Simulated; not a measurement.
# HoS2Pr, PBE: a self-consistent calculation at fixed positions

Program: an electronic-structure code (development build), plane waves with its own PAW datasets. The cell is a known structure type with other elements put in, then strained and with its atoms displaced. It was generated, and needn't be a real material.

## Input

Lengths are in Å, energies in eV and positions fractional. Keys for the starting density, mixing and convergence are left out.

```yaml
crystal:
  lattice:
    - [2.005679, 3.552812, 0.014211]
    - [-2.202474, 3.666431, -0.04298]
    - [0.16123, -2.434185, 7.037368]
  atoms:
    - { symbol: Ho, position: [0.987919, 0.006118, 8.9e-05] }
    - { symbol: S, position: [0.259985, 0.268524, 0.774344] }
    - { symbol: S, position: [0.736801, 0.758474, 0.228657] }
    - { symbol: Pr, position: [0.49154, 0.484686, 0.492693] }
kpoints:
  mp_grid: { grid: [5, 5, 3], shift: [0.0, 0.0, 0.0] }
magnetization:
  spin_polarized: false
scf:
  occupations: { method: fermi_dirac }
  lower_state_search: "off"
hamiltonian:
  pseudopotentials: { kind: paw }
  xc: pbe
basis:
  ecutwfc: 420
```

## Result

- Free energy: -20063.1740 eV per cell, -5015.7935 eV per atom (its zero depends on the PAW datasets)
- Energy extrapolated to zero smearing: -20062.5849 eV per cell
- Valence electrons: 46
- k-points at the start of the run: 38
- Spin: not polarised

Electrons near each atom are the smooth valence density's integral over a sphere (radii in Å: Ho 1.40, S 1.32, Pr 1.40). The spheres may overlap, only waves up to 11 Å⁻¹ are summed, and the values aren't ionic charges.

| Atom | Electrons |
|---|---|
| Ho 1 | 18.90 |
| S 2 | 5.32 |
| S 3 | 5.34 |
| Pr 4 | 10.35 |

Long-wave Fourier components of the smooth valence density, as its integral over the cell times exp(-iG·r), in electrons:

| h k l | d, Å | Re | Im |
|---|---|---|---|
| 0 0 1 | 7.026 | 9.68 | -0.52 |
| 0 1 0 | 3.646 | 7.98 | -1.26 |
| 1 1 -1 | 3.558 | 7.93 | -0.12 |
| 0 1 -1 | 3.538 | 15.1 | 0.30 |
| 0 0 2 | 3.513 | 15.3 | 0.75 |
| 1 0 0 | 3.510 | 7.63 | 0.77 |
| 1 1 0 | 3.404 | 14.8 | 2.03 |
| 1 0 -1 | 3.343 | 14.7 | 1.04 |
| 0 1 1 | 3.000 | 24.4 | -0.23 |
| 1 1 -2 | 2.985 | 24.3 | 0.55 |
| 1 0 1 | 2.970 | 24.1 | 1.57 |
| 0 1 -2 | 2.828 | 6.68 | -0.43 |
| 1 1 1 | 2.731 | 6.85 | -0.39 |
| 1 0 -2 | 2.689 | 6.89 | 1.13 |

This state isn't known to be the ground state.
